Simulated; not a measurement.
# Co2O4H2Ni5, a composed functional: a self-consistent calculation at fixed positions

Program: an electronic-structure code (development build), plane waves with its own PAW datasets. The cell is a stack of two films. It was generated, and needn't be a real material.

## Input

Lengths are in Å, energies in eV and positions fractional. Keys for the starting density, mixing and convergence are left out.

```yaml
crystal:
  lattice:
    - [2.787261, 0.043148, 0.027428]
    - [1.447583, 3.47079, -0.022351]
    - [0.142076, -0.1494, 13.982461]
  atoms:
    - { symbol: Co, position: [0.261433, 0.890057, 0.048892] }
    - { symbol: Co, position: [0.814337, 0.800394, 0.303854] }
    - { symbol: O, position: [0.678546, 0.085081, 0.147958] }
    - { symbol: O, position: [0.230449, 0.996256, 0.410543] }
    - { symbol: O, position: [0.413063, 0.63028, 0.205763] }
    - { symbol: O, position: [0.971573, 0.547276, 0.460371] }
    - { symbol: H, position: [0.556762, 0.35825, 0.178618] }
    - { symbol: H, position: [0.08202, 0.269507, 0.429398] }
    - { symbol: Ni, position: [0.938819, 0.737905, 0.561548] }
    - { symbol: Ni, position: [0.309604, 0.058383, 0.64522] }
    - { symbol: Ni, position: [0.642342, 0.395077, 0.738945] }
    - { symbol: Ni, position: [0.967447, 0.733753, 0.826595] }
    - { symbol: Ni, position: [0.28756, 0.07557, 0.915608] }
kpoints:
  mp_grid: { grid: [7, 5, 2], shift: [0.0, 0.5, 0.5] }
magnetization:
  spin_polarized: false
scf:
  occupations: { method: methfessel_paxton, width: 0.0122 }
  lower_state_search: "off"
hamiltonian:
  pseudopotentials: { kind: paw }
  xc:
    exchange: { pbe: { weight: 1.0, kappa: 0.606, mu: 0.2468 } }
    correlation: pbe
basis:
  ecutwfc: 420
```

## Result

- Free energy: -41786.3416 eV per cell, -3214.3340 eV per atom (its zero depends on the PAW datasets)
- Energy extrapolated to zero smearing: -41786.3415 eV per cell
- Valence electrons: 150
- k-points at the start of the run: 35
- Spin: not polarised

Electrons near each atom are the smooth valence density's integral over a sphere (radii in Å: Co 1.39, O 0.95, H 0.66, Ni 1.38). The spheres may overlap, only waves up to 11 Å⁻¹ are summed, and the values aren't ionic charges.

| Atom | Electrons |
|---|---|
| Co 1 | 16.68 |
| Co 2 | 16.44 |
| O 3 | 5.69 |
| O 4 | 5.74 |
| O 5 | 5.75 |
| O 6 | 5.90 |
| H 7 | 1.41 |
| H 8 | 1.44 |
| Ni 9 | 18.98 |
| Ni 10 | 18.16 |
| Ni 11 | 18.00 |
| Ni 12 | 18.04 |
| Ni 13 | 17.97 |

Long-wave Fourier components of the smooth valence density, as its integral over the cell times exp(-iG·r), in electrons:

| h k l | d, Å | Re | Im |
|---|---|---|---|
| 0 0 1 | 13.978 | -0.64 | 25.9 |
| 0 0 2 | 6.989 | -8.74 | -1.70 |
| 0 0 3 | 4.659 | 3.86 | 7.34 |
| 0 0 4 | 3.494 | -6.16 | -14.4 |
| 0 1 0 | 3.447 | 27.4 | 30.7 |
| 0 1 -1 | 3.364 | 0.55 | -2.04 |
| 0 1 1 | 3.330 | 27.4 | -10.2 |
| 0 1 -2 | 3.119 | 24.7 | 8.35 |
| 0 1 2 | 3.066 | 12.2 | 0.98 |
| 0 1 -3 | 2.800 | 34.6 | -26.0 |
| 0 0 5 | 2.796 | -4.79 | -4.61 |
| 0 1 3 | 2.743 | 9.21 | 5.45 |
| 1 1 0 | 2.612 | -14.9 | -1.13 |
| 1 1 1 | 2.572 | 19.6 | -14.7 |

This state isn't known to be the ground state.
